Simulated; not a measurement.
# Sn4Fe4Pr2, PBE: a self-consistent calculation at fixed positions

Program: an electronic-structure code (development build), plane waves with its own PAW datasets. The cell is a known structure type with other elements put in, at an estimated volume. It was generated, and needn't be a real material.

## Input

Lengths are in Å, energies in eV and positions fractional. Keys for the starting density, mixing and convergence are left out.

```yaml
crystal:
  lattice:
    - [4.46568261, 7.73478581, 0.0]
    - [-2.23284131, 3.86739291, 0.0]
    - [0.0, 0.0, 7.28830066]
  atoms:
    - { symbol: Sn, position: [0.16665, 0.3334, 0.27192] }
    - { symbol: Sn, position: [0.66665, 0.3334, 0.27192] }
    - { symbol: Sn, position: [0.33335, 0.6666, 0.72808] }
    - { symbol: Sn, position: [0.83335, 0.6666, 0.72808] }
    - { symbol: Fe, position: [0.16665, 0.3334, 0.6387] }
    - { symbol: Fe, position: [0.66665, 0.3334, 0.6387] }
    - { symbol: Fe, position: [0.33335, 0.6666, 0.3613] }
    - { symbol: Fe, position: [0.83335, 0.6666, 0.3613] }
    - { symbol: Pr, position: [0.0, 0.0, 0.0] }
    - { symbol: Pr, position: [0.5, 0.0, 0.0] }
kpoints:
  mp_grid: { grid: [3, 5, 3], shift: [0.5, 0.0, 0.0] }
magnetization:
  spin_polarized: true
scf:
  occupations: { method: fermi_dirac }
hamiltonian:
  pseudopotentials: { kind: paw }
  xc: pbe
basis:
  ecutwfc: 420
```

## Result

- Free energy: -55886.6537 eV per cell, -5588.6654 eV per atom (its zero depends on the PAW datasets)
- Energy extrapolated to zero smearing: -55886.3249 eV per cell
- Valence electrons: 146
- k-points at the start of the run: 23 (the crystal's symmetry wasn't imposed)
- Spin: collinear
- Total spin moment of the cell: about 0.0 μB

Electrons near each atom are the smooth valence density's integral over a sphere (radii in Å: Sn 1.40, Fe 1.40, Pr 1.40). The spheres may overlap, only waves up to 11 Å⁻¹ are summed, and the values aren't ionic charges. The spin moments are the program's own, from other spheres that don't overlap.

| Atom | Electrons | Spin moment, μB |
|---|---|---|
| Sn 1 | 12.45 | 0.03 |
| Sn 2 | 12.45 | 0.03 |
| Sn 3 | 12.45 | -0.03 |
| Sn 4 | 12.45 | -0.03 |
| Fe 5 | 15.28 | 2.74 |
| Fe 6 | 15.28 | 2.75 |
| Fe 7 | 15.28 | -2.75 |
| Fe 8 | 15.28 | -2.75 |
| Pr 9 | 10.39 | 2.19 |
| Pr 10 | 10.39 | -2.19 |

Long-wave Fourier components of the smooth valence density, as its integral over the cell times exp(-iG·r), in electrons:

| h k l | d, Å | Re | Im |
|---|---|---|---|
| 0 0 1 | 7.288 | -23.5 | 0.00 |
| 0 1 0 | 3.867 | -30.4 | 0.00 |
| 2 0 0 | 3.867 | -30.4 | 0.00 |
| 2 1 0 | 3.867 | -30.4 | 0.00 |
| 0 0 2 | 3.644 | -31.0 | 0.00 |
| 0 1 1 | 3.416 | 32.5 | 0.00 |
| 0 1 -1 | 3.416 | 30.0 | 0.00 |
| 2 0 1 | 3.416 | 32.4 | 0.00 |
| 2 0 -1 | 3.416 | 30.0 | 0.00 |
| 2 1 1 | 3.416 | 30.0 | 0.00 |
| 2 1 -1 | 3.416 | 32.4 | 0.00 |
| 0 1 2 | 2.652 | -2.00 | 0.00 |
| 0 1 -2 | 2.652 | 56.0 | 0.00 |
| 2 0 2 | 2.652 | -2.03 | 0.00 |

This state isn't known to be the ground state. An open f shell has many self-consistent states, and a run often ends in a higher one.
